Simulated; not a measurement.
# Cs4Ag2Cl12Au2, a composed functional: a self-consistent calculation at fixed positions

Program: an electronic-structure code (development build), plane waves with its own PAW datasets. The cell is a crystal's, with a point defect. It was generated, and needn't be a real material. It carries a charge of -1 e.

## Input

Lengths are in Å, energies in eV and positions fractional. Keys for the starting density, mixing and convergence are left out.

```yaml
crystal:
  lattice:
    - [-5.420427, 0.12162, 5.325895]
    - [5.09644, 0.026983, 5.001909]
    - [-0.094637, 9.856825, 0.148603]
  atoms:
    - { symbol: Cs, position: [0.003664, 0.494744, 0.245362] }
    - { symbol: Cs, position: [0.503163, 0.996806, 0.741657] }
    - { symbol: Cs, position: [0.012632, 0.504959, 0.75119] }
    - { symbol: Cs, position: [0.504067, 0.008898, 0.252022] }
    - { symbol: Ag, position: [0.994382, 0.999635, 0.498836] }
    - { symbol: Cl, position: [0.500995, 0.499093, 0.998179] }
    - { symbol: Au, position: [0.002794, 0.99651, 0.998922] }
    - { symbol: Au, position: [0.495269, 0.507945, 0.502595] }
    - { symbol: Cl, position: [0.267055, 0.746304, 0.500337] }
    - { symbol: Cl, position: [0.763718, 0.253055, 0.994476] }
    - { symbol: Cl, position: [0.992847, 0.99627, 0.236981] }
    - { symbol: Cl, position: [0.496601, 0.501798, 0.736217] }
    - { symbol: Cl, position: [0.24737, 0.76064, 0.001811] }
    - { symbol: Cl, position: [0.744007, 0.261651, 0.492534] }
    - { symbol: Ag, position: [0.993381, 0.995589, 0.757352] }
    - { symbol: Cl, position: [0.501849, 0.498959, 0.260672] }
    - { symbol: Cl, position: [0.244188, 0.244488, 0.997153] }
    - { symbol: Cl, position: [0.743918, 0.737345, 0.49891] }
    - { symbol: Cl, position: [0.25872, 0.257078, 0.498152] }
    - { symbol: Cl, position: [0.758827, 0.755025, 0.998072] }
kpoints:
  mp_grid: { grid: [3, 3, 2], shift: [0.0, 0.5, 0.0] }
magnetization:
  spin_polarized: false
scf:
  occupations: { method: fermi_dirac }
  lower_state_search: "off"
hamiltonian:
  pseudopotentials: { kind: paw }
  xc: { exchange: { pbe: 0.66, slater: 0.34 }, correlation: pbe }
total_charge: -1
basis:
  ecutwfc: 420
```

## Result

- Free energy: -76214.1964 eV per cell, -3810.7098 eV per atom (its zero depends on the PAW datasets)
- Energy extrapolated to zero smearing: -76214.1113 eV per cell
- Valence electrons: 197
- k-points at the start of the run: 10
- Spin: not polarised

Electrons near each atom are the smooth valence density's integral over a sphere (radii in Å: Cs 1.40, Ag 1.40, Cl 1.28, Au 1.40). The spheres may overlap, only waves up to 11 Å⁻¹ are summed, and the values aren't ionic charges.

| Atom | Electrons |
|---|---|
| Cs 1 | 6.69 |
| Cs 2 | 6.69 |
| Cs 3 | 6.69 |
| Cs 4 | 6.69 |
| Ag 5 | 17.99 |
| Cl 6 | 6.11 |
| Au 7 | 17.97 |
| Au 8 | 17.98 |
| Cl 9 | 6.21 |
| Cl 10 | 6.13 |
| Cl 11 | 6.31 |
| Cl 12 | 6.27 |
| Cl 13 | 6.15 |
| Cl 14 | 6.18 |
| Ag 15 | 18.17 |
| Cl 16 | 6.23 |
| Cl 17 | 6.15 |
| Cl 18 | 6.21 |
| Cl 19 | 6.20 |
| Cl 20 | 6.15 |

Long-wave Fourier components of the smooth valence density, as the integral over the cell of the density times exp(-iG·r), in electrons:

| h k l | d, Å | Re | Im |
|---|---|---|---|
| 0 0 1 | 9.853 | -11.4 | 11.8 |
| 1 0 0 | 7.595 | 22.4 | 0.40 |
| 0 1 0 | 7.140 | 21.9 | 1.60 |
| 1 0 1 | 6.115 | 16.1 | 10.3 |
| 1 0 -1 | 5.920 | 15.5 | -11.1 |
| 0 1 1 | 5.804 | 12.3 | 10.1 |
| 0 1 -1 | 5.759 | 15.0 | -11.1 |
| 1 -1 0 | 5.250 | 63.0 | 1.83 |
| 1 1 0 | 5.155 | 62.8 | 1.43 |
| 0 0 2 | 4.926 | 41.0 | 1.05 |
| 1 -1 1 | 4.667 | -10.8 | 8.63 |
| 1 1 1 | 4.622 | -11.0 | 10.5 |
| 1 -1 -1 | 4.601 | -9.23 | -13.4 |
| 1 1 -1 | 4.515 | -8.99 | -10.8 |

This state isn't known to be the ground state.
